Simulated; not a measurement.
# CsCuP3, r2SCAN: a self-consistent calculation at fixed positions

Program: an electronic-structure code (development build), plane waves with its own PAW datasets. The cell is a known structure type with other elements put in, then strained and with its atoms displaced. It was generated, and needn't be a real material.

## Input

Lengths are in Å, energies in eV and positions fractional. Keys for the starting density, mixing and convergence are left out.

```yaml
crystal:
  lattice:
    - [4.597379, -0.015554, 0.012571]
    - [-0.015554, 4.692018, 0.021787]
    - [0.012571, 0.021787, 4.714799]
  atoms:
    - { symbol: Cs, position: [0.982239, 0.004075, 0.027998] }
    - { symbol: Cu, position: [0.497651, 0.49892, 0.522508] }
    - { symbol: P, position: [0.02547, 0.538998, 0.484164] }
    - { symbol: P, position: [0.473109, 0.033098, 0.517382] }
    - { symbol: P, position: [0.488825, 0.513558, 0.930002] }
kpoints:
  mp_grid: { grid: [4, 4, 4], shift: [0.0, 0.0, 0.5] }
magnetization:
  spin_polarized: false
scf:
  occupations: { method: fermi_dirac }
  lower_state_search: "off"
hamiltonian:
  pseudopotentials: { kind: paw }
  xc: r2scan
basis:
  ecutwfc: 500
```

## Result

- Free energy: -14590.4686 eV per cell, -2918.0937 eV per atom (its zero depends on the PAW datasets)
- Energy extrapolated to zero smearing: -14590.4196 eV per cell
- Valence electrons: 43
- k-points at the start of the run: 32
- Spin: not polarised

Electrons near each atom are the smooth valence density's integral over a sphere (radii in Å: Cs 1.40, Cu 1.40, P 1.39). The spheres may overlap, only waves up to 11 Å⁻¹ are summed, and the values aren't ionic charges.

| Atom | Electrons |
|---|---|
| Cs 1 | 6.78 |
| Cu 2 | 19.42 |
| P 3 | 4.32 |
| P 4 | 4.32 |
| P 5 | 4.69 |

Long-wave Fourier components of the smooth valence density, as its integral over the cell times exp(-iG·r), in electrons:

| h k l | d, Å | Re | Im |
|---|---|---|---|
| 0 0 1 | 4.715 | -14.7 | 2.85 |
| 0 1 0 | 4.692 | -14.4 | 0.12 |
| 1 0 0 | 4.597 | -14.4 | -0.93 |
| 0 1 1 | 3.341 | 16.6 | -3.18 |
| 0 1 -1 | 3.310 | 16.6 | 3.37 |
| 1 0 1 | 3.300 | 16.7 | -2.95 |
| 1 -1 0 | 3.295 | 16.6 | -0.02 |
| 1 0 -1 | 3.283 | 16.3 | 5.27 |
| 1 1 0 | 3.273 | 16.6 | 1.53 |
| 1 -1 -1 | 2.704 | -7.75 | -1.17 |
| 1 1 1 | 2.702 | -7.66 | 1.42 |
| 1 -1 1 | 2.697 | -7.75 | 3.16 |
| 1 1 -1 | 2.675 | -7.91 | -2.84 |
| 0 0 2 | 2.357 | 15.7 | -3.48 |

This state isn't known to be the ground state.
